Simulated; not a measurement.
# Ir2B2Ba, a composed functional: a self-consistent calculation at fixed positions

Program: an electronic-structure code (development build), plane waves with its own PAW datasets. The cell is strained, with displaced atoms. It was generated, and needn't be a real material.

## Input

Lengths are in Å, energies in eV and positions fractional. Keys for the starting density, mixing and convergence are left out.

```yaml
crystal:
  lattice:
    - [0.006889, 3.830758, 0.035761]
    - [3.917179, 0.006889, -0.004235]
    - [1.968171, 1.866991, -5.537572]
  atoms:
    - { symbol: Ir, position: [0.75258, 0.292415, 0.470018] }
    - { symbol: Ir, position: [0.322713, 0.797641, 0.476716] }
    - { symbol: B, position: [0.35259, 0.378672, 0.267123] }
    - { symbol: B, position: [0.623921, 0.613876, 0.761078] }
    - { symbol: Ba, position: [0.058314, 0.031102, 0.98333] }
kpoints:
  mp_grid: { grid: [5, 5, 3], shift: [0.0, 0.0, 0.0] }
magnetization:
  spin_polarized: false
scf:
  occupations: { method: tetrahedron }
  lower_state_search: "off"
hamiltonian:
  pseudopotentials: { kind: paw }
  xc: { exchange: r2scan, correlation: pbesol }
basis:
  ecutwfc: 500
```

## Result

- Free energy: -30212.2869 eV per cell, -6042.4574 eV per atom (its zero depends on the PAW datasets)
- Valence electrons: 50
- k-points at the start of the run: 38
- Spin: not polarised

Electrons near each atom are the smooth valence density's integral over a sphere (radii in Å: Ir 1.40, B 1.15, Ba 1.40). The spheres may overlap, only waves up to 11 Å⁻¹ are summed, and the values aren't ionic charges.

| Atom | Electrons |
|---|---|
| Ir 1 | 16.15 |
| Ir 2 | 16.14 |
| B 3 | 2.79 |
| B 4 | 2.46 |
| Ba 5 | 7.49 |

Long-wave Fourier components of the smooth valence density, as its integral over the cell times exp(-iG·r), in electrons:

| h k l | d, Å | Re | Im |
|---|---|---|---|
| 0 0 1 | 5.553 | -21.5 | -4.07 |
| 0 1 1 | 3.697 | 1.49 | -0.18 |
| 0 1 0 | 3.692 | 2.40 | -1.08 |
| 1 0 0 | 3.642 | -2.90 | -0.64 |
| 1 0 1 | 3.600 | 7.45 | -1.54 |
| 0 0 2 | 2.776 | 17.7 | 7.08 |
| 1 1 1 | 2.744 | -11.6 | 4.86 |
| 1 -1 0 | 2.734 | -12.6 | -1.20 |
| 0 1 2 | 2.693 | 5.37 | -0.17 |
| 0 1 -1 | 2.688 | 4.08 | -0.68 |
| 1 0 -1 | 2.687 | 7.23 | -2.35 |
| 1 0 2 | 2.637 | -0.58 | -0.98 |
| 1 1 0 | 2.471 | 15.3 | -8.87 |
| 1 -1 -1 | 2.467 | 17.4 | -2.48 |

This state isn't known to be the ground state.
